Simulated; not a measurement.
# S4GaGeCd, a composed functional: a self-consistent calculation at fixed positions

Program: an electronic-structure code (development build), plane waves with its own PAW datasets. The cell is a known structure type with other elements put in, at an estimated volume. It was generated, and needn't be a real material.

## Input

Lengths are in Å, energies in eV and positions fractional. Keys for the starting density, mixing and convergence are left out.

```yaml
crystal:
  lattice:
    - [3.806003, 0.0, 0.0]
    - [-1.903002, 3.296096, 0.0]
    - [0.0, 0.0, 12.370726]
  atoms:
    - { symbol: S, position: [0.0, 0.0, 0.342] }
    - { symbol: S, position: [0.3333, 0.6667, 0.102] }
    - { symbol: Ga, position: [0.3333, 0.6667, 0.286] }
    - { symbol: Ge, position: [0.3333, 0.6667, 0.804] }
    - { symbol: Cd, position: [0.0, 0.0, 0.537] }
    - { symbol: S, position: [0.6667, 0.3333, 0.923] }
    - { symbol: S, position: [0.3333, 0.6667, 0.611] }
kpoints:
  mp_grid: { grid: [6, 6, 2], shift: [0.0, 0.0, 0.0] }
magnetization:
  spin_polarized: false
scf:
  occupations: { method: fermi_dirac }
  lower_state_search: "off"
hamiltonian:
  pseudopotentials: { kind: paw }
  xc: { exchange: pbe, correlation: lyp }
basis:
  ecutwfc: 420
```

## Result

- Free energy: -19942.0877 eV per cell, -2848.8697 eV per atom (its zero depends on the PAW datasets)
- Energy extrapolated to zero smearing: -19942.0168 eV per cell
- Valence electrons: 71
- k-points at the start of the run: 26
- Spin: not polarised

Electrons near each atom are the smooth valence density's integral over a sphere (radii in Å: S 1.32, Ga 1.40, Ge 1.40, Cd 1.40). The spheres may overlap, only waves up to 11 Å⁻¹ are summed, and the values aren't ionic charges.

| Atom | Electrons |
|---|---|
| S 1 | 5.55 |
| S 2 | 5.06 |
| Ga 3 | 12.33 |
| Ge 4 | 12.68 |
| Cd 5 | 19.07 |
| S 6 | 5.06 |
| S 7 | 5.61 |

Long-wave Fourier components of the smooth valence density, as its integral over the cell times exp(-iG·r), in electrons:

| h k l | d, Å | Re | Im |
|---|---|---|---|
| 0 0 1 | 12.371 | -14.9 | 3.11 |
| 0 0 2 | 6.185 | -1.00 | 3.65 |
| 0 0 3 | 4.124 | -10.5 | 15.4 |
| 1 -1 0 | 3.296 | 3.01 | 19.6 |
| 1 0 0 | 3.296 | 3.02 | -19.7 |
| 0 1 0 | 3.296 | 3.02 | 19.7 |
| 1 -1 1 | 3.185 | -16.2 | -1.32 |
| 1 -1 -1 | 3.185 | -17.8 | -1.00 |
| 1 0 1 | 3.185 | -17.8 | 1.00 |
| 1 0 -1 | 3.185 | -16.2 | 1.32 |
| 0 1 1 | 3.185 | -16.2 | -1.32 |
| 0 1 -1 | 3.185 | -17.8 | -1.00 |
| 0 0 4 | 3.093 | 7.91 | -29.7 |
| 1 -1 2 | 2.909 | 14.7 | -20.6 |

This state isn't known to be the ground state.
